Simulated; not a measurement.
# O6Cr4K4, PBE +U: a self-consistent calculation at fixed positions

Program: an electronic-structure code (development build), plane waves with its own PAW datasets. The cell is a known structure type with other elements put in, at an estimated volume. It was generated, and needn't be a real material.

## Input

Lengths are in Å, energies in eV and positions fractional. Keys for the starting density, mixing and convergence are left out.

```yaml
crystal:
  lattice:
    - [0.0, 3.22261971, 8.88403432]
    - [5.58173828, 0.0, 0.0]
    - [0.0, -3.22261971, 4.44201716]
  atoms:
    - { symbol: O, position: [0.0, 0.0, 0.5], spin: 0.0 }
    - { symbol: O, position: [0.5, 0.5, 0.5], spin: 0.0 }
    - { symbol: O, position: [0.25, 0.25, 0.0], spin: 0.0 }
    - { symbol: O, position: [0.75, 0.75, 0.0], spin: 0.0 }
    - { symbol: O, position: [0.25, 0.75, 0.0], spin: 0.0 }
    - { symbol: O, position: [0.75, 0.25, 0.0], spin: 0.0 }
    - { symbol: Cr, position: [0.24013, 0.0, 0.24013], spin: 3.0 }
    - { symbol: Cr, position: [0.74013, 0.5, 0.24013], spin: -3.0 }
    - { symbol: Cr, position: [0.25987, 0.5, 0.75987], spin: 3.0 }
    - { symbol: Cr, position: [0.75987, 0.0, 0.75987], spin: -3.0 }
    - { symbol: K, position: [0.0, 0.0, 0.0], spin: 0.0 }
    - { symbol: K, position: [0.5, 0.5, 0.0], spin: 0.0 }
    - { symbol: K, position: [0.0, 0.5, 0.5], spin: 0.0 }
    - { symbol: K, position: [0.5, 0.0, 0.5], spin: 0.0 }
kpoints:
  mp_grid: { grid: [3, 3, 4], shift: [0.0, 0.5, 0.0] }
magnetization:
  spin_polarized: true
scf:
  occupations: { method: fermi_dirac }
hamiltonian:
  pseudopotentials: { kind: paw }
  xc: pbe
  hubbard:
    projectors: all-electron-ortho-atomic
    sites: [{ species: Cr, l: d, u_eff: 1.02 }]
basis:
  ecutwfc: 420
```

## Result

- Free energy: -23064.0046 eV per cell, -1647.4289 eV per atom (its zero depends on the PAW datasets)
- Energy extrapolated to zero smearing: -23063.8970 eV per cell
- Valence electrons: 128
- k-points at the start of the run: 14
- Spin: collinear
- Total spin moment of the cell: about 0.0 μB

Electrons near each atom are the smooth valence density's integral over a sphere (radii in Å: O 0.95, Cr 1.40, K 1.40). The spheres may overlap, only waves up to 11 Å⁻¹ are summed, and the values aren't ionic charges. The spin moments are the program's own, from other spheres that don't overlap.

| Atom | Electrons | Spin moment, μB |
|---|---|---|
| O 1 | 5.69 | 0.00 |
| O 2 | 5.69 | 0.00 |
| O 3 | 5.68 | -0.08 |
| O 4 | 5.68 | 0.08 |
| O 5 | 5.68 | -0.08 |
| O 6 | 5.68 | 0.08 |
| Cr 7 | 13.82 | 2.51 |
| Cr 8 | 13.82 | -2.51 |
| Cr 9 | 13.82 | 2.51 |
| Cr 10 | 13.82 | -2.51 |
| K 11 | 7.93 | 0.00 |
| K 12 | 7.93 | 0.00 |
| K 13 | 7.91 | 0.00 |
| K 14 | 7.91 | 0.00 |

Long-wave Fourier components of the smooth valence density, as its integral over the cell times exp(-iG·r), in electrons:

| h k l | d, Å | Re | Im |
|---|---|---|---|
| 0 0 1 | 4.544 | 13.7 | 0.00 |
| 1 1 0 | 4.544 | 13.7 | 0.00 |
| 1 -1 0 | 4.544 | 13.7 | 0.00 |
| 2 0 1 | 4.442 | -40.8 | 0.00 |
| 2 0 0 | 3.913 | -27.9 | 0.00 |
| 1 1 1 | 3.913 | -28.1 | 0.00 |
| 1 -1 1 | 3.913 | -28.1 | 0.00 |
| 1 1 -1 | 2.791 | 45.8 | 0.00 |
| 1 -1 -1 | 2.791 | 45.8 | 0.00 |
| 0 2 0 | 2.791 | 45.8 | 0.00 |
| 2 0 2 | 2.743 | 44.1 | 0.00 |
| 3 1 1 | 2.743 | 44.0 | 0.00 |
| 3 -1 1 | 2.743 | 44.0 | 0.00 |
| 2 0 -1 | 2.378 | -20.4 | 0.00 |

This state isn't known to be the ground state.
